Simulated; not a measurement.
# Fe4Gd2Sn2, LDA: a self-consistent calculation at fixed positions

Program: an electronic-structure code (development build), plane waves with its own PAW datasets. The cell is a known structure type with other elements put in, then strained and with its atoms displaced. It was generated, and needn't be a real material.

## Input

Lengths are in Å, energies in eV and positions fractional. Keys for the starting density, mixing and convergence are left out.

```yaml
crystal:
  lattice:
    - [2.191158, 3.74095, 0.001863]
    - [-2.164888, 3.725783, -0.009878]
    - [0.023491, -0.009258, 8.821685]
  atoms:
    - { symbol: Fe, position: [0.268876, 0.285747, 0.548649] }
    - { symbol: Fe, position: [0.594576, 0.733538, 0.072206] }
    - { symbol: Fe, position: [0.353405, 0.367833, 0.941334] }
    - { symbol: Fe, position: [0.6304, 0.651201, 0.428088] }
    - { symbol: Gd, position: [0.274913, 0.340181, 0.242164] }
    - { symbol: Gd, position: [0.629031, 0.702452, 0.768428] }
    - { symbol: Sn, position: [0.969717, 0.147618, 0.958709] }
    - { symbol: Sn, position: [0.061004, 0.958798, 0.478793] }
kpoints:
  mp_grid: { grid: [5, 5, 2], shift: [0.0, 0.5, 0.5] }
magnetization:
  spin_polarized: false
scf:
  occupations: { method: fermi_dirac }
  lower_state_search: "off"
hamiltonian:
  pseudopotentials: { kind: paw }
  xc: lda
basis:
  ecutwfc: 420
```

## Result

- Free energy: -47675.7931 eV per cell, -5959.4741 eV per atom (its zero depends on the PAW datasets)
- Energy extrapolated to zero smearing: -47674.9077 eV per cell
- Valence electrons: 128
- k-points at the start of the run: 25
- Spin: not polarised

Electrons near each atom are the smooth valence density's integral over a sphere (radii in Å: Fe 1.40, Gd 1.40, Sn 1.40). The spheres may overlap, only waves up to 11 Å⁻¹ are summed, and the values aren't ionic charges.

| Atom | Electrons |
|---|---|
| Fe 1 | 16.09 |
| Fe 2 | 15.85 |
| Fe 3 | 16.15 |
| Fe 4 | 15.98 |
| Gd 5 | 16.07 |
| Gd 6 | 16.07 |
| Sn 7 | 12.86 |
| Sn 8 | 12.99 |

Long-wave Fourier components of the smooth valence density, as its integral over the cell times exp(-iG·r), in electrons:

| h k l | d, Å | Re | Im |
|---|---|---|---|
| 0 0 1 | 8.822 | 2.11 | -1.76 |
| 0 0 2 | 4.411 | 30.6 | 11.2 |
| 1 0 0 | 3.774 | -20.8 | -11.6 |
| 0 1 0 | 3.751 | -15.5 | -2.72 |
| 1 1 0 | 3.733 | -21.6 | -17.3 |
| 1 0 1 | 3.474 | -14.9 | 6.17 |
| 1 0 -1 | 3.465 | -1.18 | 6.15 |
| 0 1 -1 | 3.459 | -1.87 | -6.61 |
| 0 1 1 | 3.445 | -6.20 | -0.64 |
| 1 1 -1 | 3.441 | -1.23 | 0.01 |
| 1 1 1 | 3.435 | 6.15 | 5.82 |
| 0 0 3 | 2.941 | -8.67 | 0.02 |
| 1 0 2 | 2.873 | 0.99 | -3.83 |
| 0 1 -2 | 2.865 | 6.92 | -3.33 |

This state isn't known to be the ground state.
